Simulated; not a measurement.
# Ge2O10Li2Nb2, revPBE: a self-consistent calculation at fixed positions

Program: an electronic-structure code (development build), plane waves with its own PAW datasets. The cell is a known structure type with other elements put in, at an estimated volume. It was generated, and needn't be a real material.

## Input

Lengths are in Å, energies in eV and positions fractional. Keys for the starting density, mixing and convergence are left out.

```yaml
crystal:
  lattice:
    - [3.824891, 4.097558, 0.0]
    - [3.824891, -4.097558, 0.0]
    - [3.732971, 0.0, -6.584589]
  atoms:
    - { symbol: Ge, position: [0.3603, 0.6397, 0.75] }
    - { symbol: Ge, position: [0.6397, 0.3603, 0.25] }
    - { symbol: O, position: [0.7018, 0.6972, 0.6474] }
    - { symbol: O, position: [0.3028, 0.2982, 0.8526] }
    - { symbol: O, position: [0.2982, 0.3028, 0.3526] }
    - { symbol: O, position: [0.6972, 0.7018, 0.1474] }
    - { symbol: O, position: [0.2398, 0.7666, 0.9359] }
    - { symbol: O, position: [0.2334, 0.7602, 0.5641] }
    - { symbol: O, position: [0.7602, 0.2334, 0.0641] }
    - { symbol: O, position: [0.7666, 0.2398, 0.4359] }
    - { symbol: O, position: [0.0688, 0.9312, 0.25] }
    - { symbol: O, position: [0.9312, 0.0688, 0.75] }
    - { symbol: Li, position: [0.292, 0.708, 0.25] }
    - { symbol: Li, position: [0.708, 0.292, 0.75] }
    - { symbol: Nb, position: [0.0, 0.0, 0.0] }
    - { symbol: Nb, position: [0.0, 0.0, 0.5] }
kpoints:
  mp_grid: { grid: [4, 4, 3], shift: [0.5, 0.5, 0.5] }
magnetization:
  spin_polarized: false
scf:
  occupations: { method: fermi_dirac }
  lower_state_search: "off"
hamiltonian:
  pseudopotentials: { kind: paw }
  xc: revpbe
basis:
  ecutwfc: 420
```

## Result

- Free energy: -23820.6367 eV per cell, -1488.7898 eV per atom (its zero depends on the PAW datasets)
- Energy extrapolated to zero smearing: -23820.6367 eV per cell
- Valence electrons: 120
- k-points at the start of the run: 16
- Spin: not polarised

Electrons near each atom are the smooth valence density's integral over a sphere (radii in Å: Ge 1.40, O 0.95, Li 1.40, Nb 1.40). The spheres may overlap, only waves up to 11 Å⁻¹ are summed, and the values aren't ionic charges.

| Atom | Electrons |
|---|---|
| Ge 1 | 14.95 |
| Ge 2 | 14.95 |
| O 3 | 5.79 |
| O 4 | 5.79 |
| O 5 | 5.79 |
| O 6 | 5.79 |
| O 7 | 5.79 |
| O 8 | 5.79 |
| O 9 | 5.79 |
| O 10 | 5.79 |
| O 11 | 5.80 |
| O 12 | 5.80 |
| Li 13 | 3.19 |
| Li 14 | 3.19 |
| Nb 15 | 11.89 |
| Nb 16 | 11.89 |

Long-wave Fourier components of the smooth valence density, as its integral over the cell times exp(-iG·r), in electrons:

| h k l | d, Å | Re | Im |
|---|---|---|---|
| 0 1 0 | 5.166 | 8.38 | 0.00 |
| 1 0 0 | 5.166 | 8.38 | 0.00 |
| 0 1 1 | 5.128 | -16.9 | 0.00 |
| 1 0 1 | 5.128 | 16.9 | 0.00 |
| 1 -1 0 | 4.098 | 16.7 | 0.00 |
| 1 -1 1 | 3.479 | -23.7 | 0.00 |
| 1 -1 -1 | 3.479 | 23.7 | 0.00 |
| 0 1 -1 | 3.470 | 15.8 | 0.00 |
| 1 0 -1 | 3.470 | -15.8 | 0.00 |
| 1 0 2 | 3.436 | 40.6 | 0.00 |
| 0 1 2 | 3.436 | 40.6 | 0.00 |
| 1 1 0 | 3.327 | 51.5 | 0.00 |
| 0 0 2 | 3.292 | -11.0 | 0.00 |
| 1 1 2 | 3.287 | -11.7 | 0.00 |

This state isn't known to be the ground state.
